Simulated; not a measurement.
# TmMn2Si2, a composed functional: a self-consistent calculation at fixed positions

Program: an electronic-structure code (development build), plane waves with its own PAW datasets. The cell is a known structure type with other elements put in, at an estimated volume. It was generated, and needn't be a real material.

## Input

Lengths are in Å, energies in eV and positions fractional. Keys for the starting density, mixing and convergence are left out.

```yaml
crystal:
  lattice:
    - [0.0, 3.869691, 0.0]
    - [3.869691, 0.0, 0.0]
    - [1.934845, 1.934845, -5.096907]
  atoms:
    - { symbol: Tm, position: [0.0, 0.0, 0.0] }
    - { symbol: Mn, position: [0.75, 0.25, 0.5] }
    - { symbol: Mn, position: [0.25, 0.75, 0.5] }
    - { symbol: Si, position: [0.38, 0.38, 0.24] }
    - { symbol: Si, position: [0.62, 0.62, 0.76] }
kpoints:
  mp_grid: { grid: [5, 5, 4], shift: [0.0, 0.0, 0.5] }
magnetization:
  spin_polarized: false
scf:
  occupations: { method: fermi_dirac }
  lower_state_search: "off"
hamiltonian:
  pseudopotentials: { kind: paw }
  xc: { exchange: rpbe, correlation: none }
basis:
  ecutwfc: 420
```

## Result

- Free energy: -21805.3086 eV per cell, -4361.0617 eV per atom (its zero depends on the PAW datasets)
- Energy extrapolated to zero smearing: -21805.0357 eV per cell
- Valence electrons: 61
- k-points at the start of the run: 30
- Spin: not polarised

Electrons near each atom are the smooth valence density's integral over a sphere (radii in Å: Tm 1.40, Mn 1.40, Si 1.40). The spheres may overlap, only waves up to 11 Å⁻¹ are summed, and the values aren't ionic charges.

| Atom | Electrons |
|---|---|
| Tm 1 | 20.93 |
| Mn 2 | 14.93 |
| Mn 3 | 14.93 |
| Si 4 | 3.92 |
| Si 5 | 3.92 |

Long-wave Fourier components of the smooth valence density, as its integral over the cell times exp(-iG·r), in electrons:

| h k l | d, Å | Re | Im |
|---|---|---|---|
| 0 0 1 | 5.097 | -6.20 | 0.00 |
| 1 0 0 | 3.618 | 14.9 | 0.00 |
| 0 1 0 | 3.618 | 14.9 | 0.00 |
| 0 1 1 | 3.618 | 14.9 | 0.00 |
| 1 0 1 | 3.618 | 14.9 | 0.00 |
| 1 -1 0 | 2.736 | -3.05 | 0.00 |
| 1 1 1 | 2.736 | -3.05 | 0.00 |
| 0 1 -1 | 2.553 | 15.1 | 0.00 |
| 1 0 -1 | 2.553 | 15.1 | 0.00 |
| 0 1 2 | 2.553 | 15.1 | 0.00 |
| 1 0 2 | 2.553 | 15.1 | 0.00 |
| 0 0 2 | 2.549 | 31.4 | 0.00 |
| 1 1 0 | 2.411 | 31.4 | 0.00 |
| 1 -1 1 | 2.411 | 31.4 | 0.00 |

This state isn't known to be the ground state.
